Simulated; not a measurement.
# Rh4O8Cd2, PBE: a self-consistent calculation at fixed positions

Program: an electronic-structure code (development build), plane waves with its own PAW datasets. The cell is a known structure type with other elements put in, then strained and with its atoms displaced. It was generated, and needn't be a real material.

## Input

Lengths are in Å, energies in eV and positions fractional. Keys for the starting density, mixing and convergence are left out.

```yaml
crystal:
  lattice:
    - [0.027671, 4.481915, 4.492287]
    - [4.424759, 0.026235, 4.493722]
    - [4.433328, 4.49192, 0.017666]
  atoms:
    - { symbol: Rh, position: [0.636885, 0.603106, 0.666184] }
    - { symbol: Rh, position: [0.093905, 0.652062, 0.625809] }
    - { symbol: Rh, position: [0.593935, 0.651573, 0.112801] }
    - { symbol: Rh, position: [0.606468, 0.152752, 0.622375] }
    - { symbol: O, position: [0.367344, 0.351243, 0.364079] }
    - { symbol: O, position: [0.366423, 0.893371, 0.858124] }
    - { symbol: O, position: [0.404761, 0.337975, 0.897482] }
    - { symbol: O, position: [0.864921, 0.371015, 0.905132] }
    - { symbol: O, position: [0.847486, 0.364962, 0.366216] }
    - { symbol: O, position: [0.850939, 0.891801, 0.884025] }
    - { symbol: O, position: [0.41438, 0.821672, 0.388282] }
    - { symbol: O, position: [0.862786, 0.857871, 0.403569] }
    - { symbol: Cd, position: [0.011145, 0.995762, 0.972047] }
    - { symbol: Cd, position: [0.249138, 0.216843, 0.277696] }
kpoints:
  mp_grid: { grid: [4, 4, 4], shift: [0.5, 0.0, 0.0] }
magnetization:
  spin_polarized: false
scf:
  occupations: { method: fermi_dirac }
  lower_state_search: "off"
hamiltonian:
  pseudopotentials: { kind: paw }
  xc: pbe
basis:
  ecutwfc: 420
```

## Result

- Free energy: -46642.5628 eV per cell, -3331.6116 eV per atom (its zero depends on the PAW datasets)
- Energy extrapolated to zero smearing: -46642.4702 eV per cell
- Valence electrons: 156
- k-points at the start of the run: 32
- Spin: not polarised

Electrons near each atom are the smooth valence density's integral over a sphere (radii in Å: Rh 1.40, O 0.95, Cd 1.40). The spheres may overlap, only waves up to 11 Å⁻¹ are summed, and the values aren't ionic charges.

| Atom | Electrons |
|---|---|
| Rh 1 | 16.05 |
| Rh 2 | 15.95 |
| Rh 3 | 16.09 |
| Rh 4 | 16.12 |
| O 5 | 5.68 |
| O 6 | 5.70 |
| O 7 | 5.60 |
| O 8 | 5.64 |
| O 9 | 5.56 |
| O 10 | 5.66 |
| O 11 | 5.60 |
| O 12 | 5.56 |
| Cd 13 | 19.77 |
| Cd 14 | 19.72 |

Long-wave Fourier components of the smooth valence density, as its integral over the cell times exp(-iG·r), in electrons:

| h k l | d, Å | Re | Im |
|---|---|---|---|
| 1 1 1 | 5.175 | -1.05 | -3.62 |
| 0 0 1 | 5.147 | -2.19 | 8.55 |
| 0 1 0 | 5.134 | 1.77 | 2.67 |
| 1 0 0 | 5.132 | -6.25 | 4.39 |
| 1 1 0 | 4.484 | 1.35 | -4.10 |
| 1 0 1 | 4.474 | -7.60 | 4.73 |
| 0 1 1 | 4.415 | -1.30 | 2.81 |
| 2 1 1 | 3.173 | 28.3 | -0.57 |
| 0 1 -1 | 3.161 | 27.0 | 3.70 |
| 1 1 2 | 3.155 | 28.2 | 6.32 |
| 1 2 1 | 3.153 | 27.6 | 6.18 |
| 1 0 -1 | 3.139 | 26.9 | -1.22 |
| 1 -1 0 | 3.130 | 27.7 | -9.83 |
| 2 2 1 | 2.708 | 22.6 | -23.9 |

This state isn't known to be the ground state.
